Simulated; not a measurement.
# Bi2As2O8, revPBE: a self-consistent calculation at fixed positions

Program: an electronic-structure code (development build), plane waves with its own PAW datasets. The cell is a known structure type with other elements put in, at an estimated volume. It was generated, and needn't be a real material.

## Input

Lengths are in Å, energies in eV and positions fractional. Keys for the starting density, mixing and convergence are left out.

```yaml
crystal:
  lattice:
    - [4.847742, 0.0, 0.0]
    - [0.0, 7.002631, 0.0]
    - [-0.332294, 0.0, 5.356199]
  atoms:
    - { symbol: Bi, position: [0.7172, 0.25, 0.1101] }
    - { symbol: Bi, position: [0.2828, 0.75, 0.8899] }
    - { symbol: As, position: [0.2067, 0.25, 0.6782] }
    - { symbol: As, position: [0.7933, 0.75, 0.3218] }
    - { symbol: O, position: [0.8348, 0.25, 0.819] }
    - { symbol: O, position: [0.1652, 0.75, 0.181] }
    - { symbol: O, position: [0.3699, 0.25, 0.0375] }
    - { symbol: O, position: [0.6301, 0.75, 0.9625] }
    - { symbol: O, position: [0.8069, 0.0625, 0.2847] }
    - { symbol: O, position: [0.1931, 0.5625, 0.7153] }
    - { symbol: O, position: [0.1931, 0.9375, 0.7153] }
    - { symbol: O, position: [0.8069, 0.4375, 0.2847] }
kpoints:
  mp_grid: { grid: [4, 3, 4], shift: [0.0, 0.0, 0.0] }
magnetization:
  spin_polarized: false
scf:
  occupations: { method: fermi_dirac, width: 0.0113 }
  lower_state_search: "off"
hamiltonian:
  pseudopotentials: { kind: paw }
  xc: revpbe
basis:
  ecutwfc: 420
```

## Result

- Free energy: -39054.3299 eV per cell, -3254.5275 eV per atom (its zero depends on the PAW datasets)
- Energy extrapolated to zero smearing: -39054.3299 eV per cell
- Valence electrons: 108
- k-points at the start of the run: 20
- Spin: not polarised

Electrons near each atom are the smooth valence density's integral over a sphere (radii in Å: Bi 1.40, As 1.40, O 0.95). The spheres may overlap, only waves up to 11 Å⁻¹ are summed, and the values aren't ionic charges.

| Atom | Electrons |
|---|---|
| Bi 1 | 16.19 |
| Bi 2 | 16.19 |
| As 3 | 13.72 |
| As 4 | 13.72 |
| O 5 | 5.97 |
| O 6 | 5.97 |
| O 7 | 5.95 |
| O 8 | 5.95 |
| O 9 | 6.01 |
| O 10 | 6.01 |
| O 11 | 6.01 |
| O 12 | 6.01 |

Long-wave Fourier components of the smooth valence density, as the integral over the cell of the density times exp(-iG·r), in electrons:

| h k l | d, Å | Re | Im |
|---|---|---|---|
| 0 0 1 | 5.356 | 17.4 | 0.00 |
| 1 0 0 | 4.838 | 7.91 | 0.00 |
| 0 1 1 | 4.254 | 7.10 | 0.00 |
| 0 1 -1 | 4.254 | -7.10 | 0.00 |
| 1 1 0 | 3.981 | 6.21 | 0.00 |
| 1 -1 0 | 3.981 | -6.21 | 0.00 |
| 1 0 -1 | 3.706 | -51.2 | 0.00 |
| 0 2 0 | 3.501 | -44.7 | 0.00 |
| 1 0 1 | 3.485 | 27.0 | 0.00 |
| 1 1 -1 | 3.276 | 6.12 | 0.00 |
| 1 -1 -1 | 3.276 | -6.12 | 0.00 |
| 1 1 1 | 3.120 | 26.2 | 0.00 |
| 1 -1 1 | 3.120 | -26.2 | 0.00 |
| 0 2 1 | 2.931 | -18.4 | 0.00 |

This state isn't known to be the ground state.
